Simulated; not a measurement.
# BiPb3, PBE: a self-consistent calculation at fixed positions

Program: an electronic-structure code (development build), plane waves with its own PAW datasets. The cell is a known structure type with other elements put in, then strained and with its atoms displaced. It was generated, and needn't be a real material.

## Input

Lengths are in Å, energies in eV and positions fractional. Keys for the starting density, mixing and convergence are left out.

```yaml
crystal:
  lattice:
    - [5.128425, 0.013005, -0.002221]
    - [0.013005, 4.98796, 0.010283]
    - [-0.002221, 0.010283, 5.080753]
  atoms:
    - { symbol: Bi, position: [0.012393, 0.979549, 0.046736] }
    - { symbol: Pb, position: [0.015566, 0.48867, 0.499075] }
    - { symbol: Pb, position: [0.534431, 0.006467, 0.556088] }
    - { symbol: Pb, position: [0.577201, 0.538236, 0.90733] }
kpoints:
  mp_grid: { grid: [4, 4, 4], shift: [0.5, 0.5, 0.5] }
magnetization:
  spin_polarized: false
scf:
  occupations: { method: fermi_dirac }
  lower_state_search: "off"
hamiltonian:
  pseudopotentials: { kind: paw }
  xc: pbe
basis:
  ecutwfc: 420
```

## Result

- Free energy: -48115.2783 eV per cell, -12028.8196 eV per atom (its zero depends on the PAW datasets)
- Energy extrapolated to zero smearing: -48115.2349 eV per cell
- Valence electrons: 57
- k-points at the start of the run: 32
- Spin: not polarised

Electrons near each atom are the smooth valence density's integral over a sphere (radii in Å: Bi 1.40, Pb 1.40). The spheres may overlap, only waves up to 11 Å⁻¹ are summed, and the values aren't ionic charges.

| Atom | Electrons |
|---|---|
| Bi 1 | 12.76 |
| Pb 2 | 11.95 |
| Pb 3 | 11.98 |
| Pb 4 | 12.03 |

Long-wave Fourier components of the smooth valence density, as its integral over the cell times exp(-iG·r), in electrons:

| h k l | d, Å | Re | Im |
|---|---|---|---|
| 1 0 0 | 5.128 | 2.18 | 5.48 |
| 0 0 1 | 5.081 | -0.85 | 6.31 |
| 0 1 0 | 4.988 | 0.97 | 2.85 |
| 1 0 -1 | 3.611 | 4.88 | 11.9 |
| 1 0 1 | 3.608 | -1.41 | -8.20 |
| 1 1 0 | 3.585 | -1.34 | -2.87 |
| 0 1 1 | 3.567 | 1.54 | -0.44 |
| 1 -1 0 | 3.566 | 0.39 | -1.03 |
| 0 1 -1 | 3.552 | 2.92 | 8.08 |
| 1 1 1 | 2.932 | 27.9 | -7.19 |
| 1 1 -1 | 2.926 | 23.5 | -3.95 |
| 1 -1 -1 | 2.924 | 26.8 | -4.66 |
| 1 -1 1 | 2.914 | 26.9 | -6.06 |
| 2 0 0 | 2.564 | 21.7 | -9.96 |

This state isn't known to be the ground state.
